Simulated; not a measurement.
# O6PrCrSrV, a composed functional: a self-consistent calculation at fixed positions

Program: an electronic-structure code (development build), plane waves with its own PAW datasets. The cell is a stack of two films. It was generated, and needn't be a real material.

## Input

Lengths are in Å, energies in eV and positions fractional. Keys for the starting density, mixing and convergence are left out.

```yaml
crystal:
  lattice:
    - [3.863032, -0.033167, -0.030377]
    - [0.033167, -3.992751, 0.104491]
    - [-0.067581, -0.232466, 9.212684]
  atoms:
    - { symbol: O, position: [0.431667, 0.13213, 0.33643] }
    - { symbol: O, position: [0.402155, 0.697564, 0.11509] }
    - { symbol: O, position: [0.893843, 0.697728, 0.353851] }
    - { symbol: Pr, position: [0.919959, 0.155276, 0.117347], spin: 2.0 }
    - { symbol: Cr, position: [0.46705, 0.643066, 0.322401], spin: 3.0 }
    - { symbol: Sr, position: [0.690357, 0.877306, 0.598646] }
    - { symbol: V, position: [0.165594, 0.431597, 0.82358], spin: 2.0 }
    - { symbol: O, position: [0.184946, 0.407707, 0.608892] }
    - { symbol: O, position: [0.673328, 0.39951, 0.844719] }
    - { symbol: O, position: [0.188919, 0.893674, 0.824741] }
kpoints:
  mp_grid: { grid: [5, 5, 2], shift: [0.0, 0.0, 0.0] }
magnetization:
  spin_polarized: true
scf:
  occupations: { method: gaussian, width: 0.0238 }
hamiltonian:
  pseudopotentials: { kind: paw }
  xc: { exchange: { slater: 0.53, rpbe: 0.47 }, correlation: pbesol }
basis:
  ecutwfc: 420
```

## Result

- Free energy: -19876.7533 eV per cell, -1987.6753 eV per atom (its zero depends on the PAW datasets)
- Energy extrapolated to zero smearing: -19876.7513 eV per cell
- Valence electrons: 86
- k-points at the start of the run: 26
- Spin: collinear
- Total spin moment of the cell: about 6.0 μB

Electrons near each atom are the smooth valence density's integral over a sphere (radii in Å: O 0.95, Pr 1.40, Cr 1.40, Sr 1.40, V 1.40). The spheres may overlap, only waves up to 11 Å⁻¹ are summed, and the values aren't ionic charges. The spin moments are the program's own, from other spheres that don't overlap.

| Atom | Electrons | Spin moment, μB |
|---|---|---|
| O 1 | 5.60 | 0.00 |
| O 2 | 5.55 | -0.04 |
| O 3 | 5.70 | -0.01 |
| Pr 4 | 10.30 | 2.20 |
| Cr 5 | 14.45 | 1.76 |
| Sr 6 | 8.03 | 0.01 |
| V 7 | 12.91 | 0.74 |
| O 8 | 5.52 | 0.04 |
| O 9 | 5.62 | -0.05 |
| O 10 | 5.59 | -0.05 |

Long-wave Fourier components of the smooth valence density, as its integral over the cell times exp(-iG·r), in electrons:

| h k l | d, Å | Re | Im |
|---|---|---|---|
| 0 0 1 | 9.203 | 0.09 | -3.30 |
| 0 0 2 | 4.601 | -17.5 | 10.9 |
| 0 1 0 | 3.988 | -11.0 | 5.51 |
| 1 0 0 | 3.862 | -4.41 | -8.04 |
| 0 1 1 | 3.730 | 9.04 | -13.7 |
| 0 1 -1 | 3.592 | -9.99 | -3.14 |
| 1 0 -1 | 3.582 | 1.03 | -15.7 |
| 1 0 1 | 3.541 | 13.9 | 8.97 |
| 0 1 2 | 3.094 | 3.02 | -13.2 |
| 0 0 3 | 3.067 | -1.69 | -1.10 |
| 1 0 -2 | 2.982 | -2.12 | 13.0 |
| 0 1 -2 | 2.940 | 10.3 | 8.59 |
| 1 0 2 | 2.935 | 9.34 | 1.00 |
| 1 1 0 | 2.799 | 0.93 | -2.00 |

This state isn't known to be the ground state. An open f shell has many self-consistent states, and a run often ends in a higher one.
